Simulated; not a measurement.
# Ga2, r2SCAN: a self-consistent calculation at fixed positions

Program: an electronic-structure code (development build), plane waves with its own PAW datasets. The cell is a crystal's, with a point defect. It was generated, and needn't be a real material.

## Input

Lengths are in Å, energies in eV and positions fractional. Keys for the starting density, mixing and convergence are left out.

```yaml
crystal:
  lattice:
    - [1.941768, 3.431031, -0.033072]
    - [-1.970629, 3.447694, 0.012752]
    - [-0.045868, -0.011743, 4.038364]
  atoms:
    - { symbol: Ga, position: [0.298242, 0.403236, 0.462675] }
    - { symbol: Ga, position: [0.725009, 0.647977, 0.557517] }
kpoints:
  mp_grid: { grid: [5, 5, 5], shift: [0.5, 0.0, 0.0] }
magnetization:
  spin_polarized: false
scf:
  occupations: { method: fermi_dirac, width: 0.0157 }
  lower_state_search: "off"
hamiltonian:
  pseudopotentials: { kind: paw }
  xc: r2scan
basis:
  ecutwfc: 500
```

## Result

- Free energy: -7578.1745 eV per cell, -3789.0872 eV per atom (its zero depends on the PAW datasets)
- Energy extrapolated to zero smearing: -7578.1733 eV per cell
- Valence electrons: 26
- k-points at the start of the run: 63
- Spin: not polarised

Electrons near each atom are the smooth valence density's integral over a sphere (radii in Å: Ga 1.40). The spheres may overlap, only waves up to 11 Å⁻¹ are summed, and the values aren't ionic charges.

| Atom | Electrons |
|---|---|
| Ga 1 | 12.33 |
| Ga 2 | 12.33 |

Long-wave Fourier components of the smooth valence density, as its integral over the cell times exp(-iG·r), in electrons:

| h k l | d, Å | Re | Im |
|---|---|---|---|
| 0 0 1 | 4.037 | -19.9 | 1.26 |
| 1 1 0 | 3.439 | -9.64 | 2.30 |
| 0 1 0 | 3.413 | -13.7 | 2.22 |
| 1 0 0 | 3.388 | -4.30 | 0.32 |
| 0 1 1 | 2.629 | 7.98 | -1.82 |
| 1 1 -1 | 2.626 | 4.00 | -0.69 |
| 1 0 -1 | 2.625 | 8.37 | -0.08 |
| 1 1 1 | 2.610 | 11.9 | -3.63 |
| 0 1 -1 | 2.585 | 14.8 | -1.45 |
| 1 0 1 | 2.566 | -1.09 | 0.15 |
| 0 0 2 | 2.019 | 11.7 | -1.50 |
| 1 2 0 | 1.986 | 12.3 | -5.11 |
| 2 1 0 | 1.971 | 12.2 | -3.86 |
| 1 -1 0 | 1.956 | 11.3 | 0.99 |

This state isn't known to be the ground state.
